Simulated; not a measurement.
# S8Nd4, PBE: a self-consistent calculation at fixed positions

Program: an electronic-structure code (development build), plane waves with its own PAW datasets. The cell is a known structure type with other elements put in, then strained and with its atoms displaced. It was generated, and needn't be a real material.

## Input

Lengths are in Å, energies in eV and positions fractional. Keys for the starting density, mixing and convergence are left out.

```yaml
crystal:
  lattice:
    - [6.898761, 0.019373, 0.138511]
    - [-1.088642, 6.621974, -0.085815]
    - [0.140706, -0.065724, 6.798373]
  atoms:
    - { symbol: S, position: [0.081934, 0.287496, 0.123755] }
    - { symbol: S, position: [0.904383, 0.210636, 0.612441] }
    - { symbol: S, position: [0.914141, 0.698229, 0.879352] }
    - { symbol: S, position: [0.080626, 0.780375, 0.377028] }
    - { symbol: Nd, position: [0.308216, 0.208015, 0.471019] }
    - { symbol: Nd, position: [0.675601, 0.282459, 0.957856] }
    - { symbol: Nd, position: [0.691284, 0.790126, 0.542087] }
    - { symbol: Nd, position: [0.309192, 0.702078, 0.036435] }
    - { symbol: S, position: [0.550761, 0.009942, 0.23878] }
    - { symbol: S, position: [0.453113, 0.496532, 0.748079] }
    - { symbol: S, position: [0.441111, 0.99348, 0.759835] }
    - { symbol: S, position: [0.553133, 0.506434, 0.257799] }
kpoints:
  mp_grid: { grid: [3, 3, 3], shift: [0.0, 0.5, 0.5] }
magnetization:
  spin_polarized: false
scf:
  occupations: { method: fermi_dirac, width: 0.0946 }
  lower_state_search: "off"
hamiltonian:
  pseudopotentials: { kind: paw }
  xc: pbe
basis:
  ecutwfc: 420
```

## Result

- Free energy: -36552.1674 eV per cell, -3046.0139 eV per atom (its zero depends on the PAW datasets)
- Energy extrapolated to zero smearing: -36551.2207 eV per cell
- Valence electrons: 104
- k-points at the start of the run: 14
- Spin: not polarised

Electrons near each atom are the smooth valence density's integral over a sphere (radii in Å: S 1.32, Nd 1.40). The spheres may overlap, only waves up to 11 Å⁻¹ are summed, and the values aren't ionic charges.

| Atom | Electrons |
|---|---|
| S 1 | 5.07 |
| S 2 | 5.14 |
| S 3 | 5.09 |
| S 4 | 5.12 |
| Nd 5 | 11.47 |
| Nd 6 | 11.52 |
| Nd 7 | 11.47 |
| Nd 8 | 11.50 |
| S 9 | 5.38 |
| S 10 | 5.44 |
| S 11 | 5.42 |
| S 12 | 5.38 |

Long-wave Fourier components of the smooth valence density, as its integral over the cell times exp(-iG·r), in electrons:

| h k l | d, Å | Re | Im |
|---|---|---|---|
| 1 0 0 | 6.807 | -19.5 | 0.02 |
| 0 0 1 | 6.793 | 0.09 | 1.00 |
| 0 1 0 | 6.624 | -0.49 | -0.33 |
| 1 -1 0 | 5.176 | -0.19 | -0.61 |
| 1 0 1 | 4.900 | -10.4 | -1.67 |
| 0 1 -1 | 4.789 | -12.2 | -0.09 |
| 1 0 -1 | 4.722 | 7.70 | 0.43 |
| 0 1 1 | 4.697 | -11.7 | 0.30 |
| 1 1 0 | 4.410 | -0.26 | 1.42 |
| 1 -1 1 | 4.206 | -24.5 | 0.25 |
| 1 -1 -1 | 4.034 | -25.2 | -0.20 |
| 1 1 1 | 3.718 | 23.4 | 0.98 |
| 1 1 -1 | 3.680 | 23.1 | 1.64 |
| 2 0 0 | 3.404 | -4.81 | -0.57 |

This state isn't known to be the ground state.
